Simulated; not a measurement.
# I4GaTa, r2SCAN: a self-consistent calculation at fixed positions

Program: an electronic-structure code (development build), plane waves with its own PAW datasets. The cell is a known structure type with other elements put in, at an estimated volume. It was generated, and needn't be a real material.

## Input

Lengths are in Å, energies in eV and positions fractional. Keys for the starting density, mixing and convergence are left out.

```yaml
crystal:
  lattice:
    - [0.0, 6.110237, 0.0]
    - [6.110237, 0.0, 0.0]
    - [3.055118, 3.055118, -5.736892]
  atoms:
    - { symbol: I, position: [0.63705, 0.62495, 0.24778] }
    - { symbol: I, position: [0.37505, 0.88483, 0.75222] }
    - { symbol: I, position: [0.11517, 0.12727, 0.24778] }
    - { symbol: I, position: [0.87273, 0.36295, 0.75222] }
    - { symbol: Ga, position: [0.75, 0.25, 0.5] }
    - { symbol: Ta, position: [0.5, 0.5, 0.0] }
kpoints:
  mp_grid: { grid: [4, 4, 3], shift: [0.5, 0.5, 0.5] }
magnetization:
  spin_polarized: false
scf:
  occupations: { method: fermi_dirac }
  lower_state_search: "off"
hamiltonian:
  pseudopotentials: { kind: paw }
  xc: r2scan
basis:
  ecutwfc: 500
```

## Result

- Free energy: -43845.3644 eV per cell, -7307.5607 eV per atom (its zero depends on the PAW datasets)
- Energy extrapolated to zero smearing: -43845.2783 eV per cell
- Valence electrons: 94
- k-points at the start of the run: 24
- Spin: not polarised

Electrons near each atom are the smooth valence density's integral over a sphere (radii in Å: I 1.40, Ga 1.40, Ta 1.40). The spheres may overlap, only waves up to 11 Å⁻¹ are summed, and the values aren't ionic charges.

| Atom | Electrons |
|---|---|
| I 1 | 15.21 |
| I 2 | 15.21 |
| I 3 | 15.21 |
| I 4 | 15.21 |
| Ga 5 | 12.24 |
| Ta 6 | 11.31 |

Long-wave Fourier components of the smooth valence density, as its integral over the cell times exp(-iG·r), in electrons:

| h k l | d, Å | Re | Im |
|---|---|---|---|
| 0 0 1 | 5.737 | -0.12 | 0.00 |
| 0 1 0 | 5.393 | -8.99 | -12.8 |
| 0 1 1 | 5.393 | -8.99 | 12.8 |
| 1 0 0 | 5.393 | -8.99 | 12.8 |
| 1 0 1 | 5.393 | -8.99 | -12.8 |
| 1 1 1 | 4.321 | -1.58 | 0.00 |
| 1 -1 0 | 4.321 | -1.58 | 0.00 |
| 1 1 2 | 3.451 | 17.3 | 45.0 |
| 1 -1 1 | 3.451 | 17.3 | -45.0 |
| 1 -1 -1 | 3.451 | 17.3 | 45.0 |
| 1 1 0 | 3.451 | 17.3 | -45.0 |
| 0 1 2 | 3.242 | -8.03 | -8.17 |
| 0 1 -1 | 3.242 | -8.03 | 8.17 |
| 1 0 2 | 3.242 | -8.03 | 8.17 |

This state isn't known to be the ground state.
